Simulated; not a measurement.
# Er2In2Se6Zn2, a composed functional: a self-consistent calculation at fixed positions

Program: an electronic-structure code (development build), plane waves with its own PAW datasets. The cell is a known structure type with other elements put in, then strained and with its atoms displaced. It was generated, and needn't be a real material.

## Input

Lengths are in Å, energies in eV and positions fractional. Keys for the starting density, mixing and convergence are left out.

```yaml
crystal:
  lattice:
    - [3.977005, 0.000218, -0.000238]
    - [1.988083, -7.637339, 0.000756]
    - [0.000628, 0.001202, -10.486438]
  atoms:
    - { symbol: Er, position: [0.004207, 0.989797, 0.002432] }
    - { symbol: Er, position: [0.001608, 0.007795, 0.477836] }
    - { symbol: In, position: [0.782131, 0.575549, 0.742209] }
    - { symbol: In, position: [0.237755, 0.504426, 0.216112] }
    - { symbol: Se, position: [0.354571, 0.226019, 0.958187] }
    - { symbol: Se, position: [0.566409, 0.762028, 0.435505] }
    - { symbol: Se, position: [0.57315, 0.729626, 0.07007] }
    - { symbol: Se, position: [0.359139, 0.251925, 0.539864] }
    - { symbol: Se, position: [0.043616, 0.900942, 0.753146] }
    - { symbol: Se, position: [0.893321, 0.077261, 0.257734] }
    - { symbol: Zn, position: [0.390401, 0.070459, 0.758113] }
    - { symbol: Zn, position: [0.548947, 0.919894, 0.24485] }
kpoints:
  mp_grid: { grid: [5, 3, 2], shift: [0.5, 0.0, 0.5] }
magnetization:
  spin_polarized: false
scf:
  occupations: { method: fermi_dirac }
  lower_state_search: "off"
hamiltonian:
  pseudopotentials: { kind: paw }
  xc: { exchange: rpw86, correlation: vwn5 }
basis:
  ecutwfc: 420
```

## Result

- Free energy: -75892.0074 eV per cell, -6324.3340 eV per atom (its zero depends on the PAW datasets)
- Energy extrapolated to zero smearing: -75891.4892 eV per cell
- Valence electrons: 190
- k-points at the start of the run: 15
- Spin: not polarised

Electrons near each atom are the smooth valence density's integral over a sphere (radii in Å: Er 1.40, In 1.40, Se 1.40, Zn 1.40). The spheres may overlap, only waves up to 11 Å⁻¹ are summed, and the values aren't ionic charges.

| Atom | Electrons |
|---|---|
| Er 1 | 20.16 |
| Er 2 | 20.26 |
| In 3 | 11.24 |
| In 4 | 11.28 |
| Se 5 | 15.17 |
| Se 6 | 15.18 |
| Se 7 | 15.18 |
| Se 8 | 15.01 |
| Se 9 | 15.38 |
| Se 10 | 15.63 |
| Zn 11 | 11.56 |
| Zn 12 | 11.94 |

Long-wave Fourier components of the smooth valence density, as its integral over the cell times exp(-iG·r), in electrons:

| h k l | d, Å | Re | Im |
|---|---|---|---|
| 0 0 1 | 10.486 | 2.39 | -7.83 |
| 0 1 0 | 7.637 | 64.9 | 8.21 |
| 0 1 -1 | 6.174 | -10.6 | 4.20 |
| 0 1 1 | 6.173 | 7.30 | 0.48 |
| 0 0 2 | 5.243 | 11.1 | 1.23 |
| 0 1 -2 | 4.323 | 10.4 | -25.9 |
| 0 1 2 | 4.322 | 15.6 | 2.19 |
| 1 0 0 | 3.849 | 3.07 | -8.55 |
| 1 1 0 | 3.849 | 2.29 | -4.75 |
| 0 2 0 | 3.819 | 20.3 | -9.73 |
| 1 0 1 | 3.613 | 11.7 | 4.64 |
| 1 1 1 | 3.613 | 0.72 | -7.93 |
| 1 0 -1 | 3.613 | -11.7 | -10.6 |
| 1 1 -1 | 3.613 | -1.31 | 10.1 |

This state isn't known to be the ground state.
